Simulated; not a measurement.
# P2S7Hg2, PBE: a self-consistent calculation at fixed positions

Program: an electronic-structure code (development build), plane waves with its own PAW datasets. The cell is a crystal's, with a point defect. It was generated, and needn't be a real material. It carries a charge of +1 e.

## Input

Lengths are in Å, energies in eV and positions fractional. Keys for the starting density, mixing and convergence are left out.

```yaml
crystal:
  lattice:
    - [0.018699, 5.57086, 0.005601]
    - [5.250328, -2.767962, -0.024062]
    - [1.909088, -0.001352, -7.630283]
  atoms:
    - { symbol: P, position: [0.789907, 0.051963, 0.761897] }
    - { symbol: S, position: [0.722312, 0.94391, 0.239001] }
    - { symbol: S, position: [0.623145, 0.519208, 0.63924] }
    - { symbol: S, position: [0.110799, 0.484598, 0.353783] }
    - { symbol: P, position: [0.927159, 0.821592, 0.706629] }
    - { symbol: S, position: [0.090385, 0.170243, 0.295793] }
    - { symbol: Hg, position: [0.202157, 0.419716, 0.812141] }
    - { symbol: Hg, position: [0.787894, 0.575054, 0.193276] }
    - { symbol: S, position: [0.12165, 0.753097, 0.895604] }
    - { symbol: S, position: [0.386309, 0.261187, 0.11161] }
    - { symbol: S, position: [0.215249, 0.998302, 0.503676] }
kpoints:
  mp_grid: { grid: [4, 4, 3], shift: [0.5, 0.5, 0.5] }
magnetization:
  spin_polarized: true
scf:
  occupations: { method: cold, width: 0.0109 }
hamiltonian:
  pseudopotentials: { kind: paw }
  xc: pbe
total_charge: 1
basis:
  ecutwfc: 420
```

## Result

- Free energy: -35456.3803 eV per cell, -3223.3073 eV per atom (its zero depends on the PAW datasets)
- Energy extrapolated to zero smearing: -35456.3803 eV per cell
- Valence electrons: 91
- k-points at the start of the run: 24
- Spin: collinear
- Total spin moment of the cell: about -1.0 μB

Electrons near each atom are the smooth valence density's integral over a sphere (radii in Å: P 1.39, S 1.32, Hg 1.40). The spheres may overlap, only waves up to 11 Å⁻¹ are summed, and the values aren't ionic charges. The spin moments are the program's own, from other spheres that don't overlap.

| Atom | Electrons | Spin moment, μB |
|---|---|---|
| P 1 | 4.64 | -0.22 |
| S 2 | 5.41 | -0.01 |
| S 3 | 5.48 | -0.04 |
| S 4 | 5.49 | -0.02 |
| P 5 | 6.15 | -0.01 |
| S 6 | 6.30 | -0.01 |
| Hg 7 | 18.69 | -0.02 |
| Hg 8 | 18.70 | 0.00 |
| S 9 | 5.61 | -0.03 |
| S 10 | 5.53 | -0.01 |
| S 11 | 5.66 | -0.02 |

Long-wave Fourier components of the smooth valence density, as the integral over the cell of the density times exp(-iG·r), in electrons:

| h k l | d, Å | Re | Im |
|---|---|---|---|
| 0 0 1 | 7.622 | 7.85 | -2.17 |
| 0 1 0 | 5.097 | -23.1 | -0.62 |
| 1 0 0 | 4.903 | 16.3 | -2.68 |
| 1 -1 0 | 4.874 | 15.3 | -2.24 |
| 0 1 1 | 4.822 | -5.52 | -0.72 |
| 1 0 1 | 4.362 | 22.4 | 0.52 |
| 1 -1 -1 | 4.349 | 19.6 | 1.31 |
| 1 0 -1 | 3.920 | -20.2 | -1.09 |
| 1 -1 1 | 3.900 | -19.3 | -0.85 |
| 0 1 -1 | 3.824 | -13.7 | 0.44 |
| 0 0 2 | 3.811 | -29.1 | 0.89 |
| 0 1 2 | 3.493 | 21.4 | 0.53 |
| 1 0 2 | 3.195 | 14.2 | 1.00 |
| 1 -1 -2 | 3.194 | 15.0 | -0.24 |

This state isn't known to be the ground state.
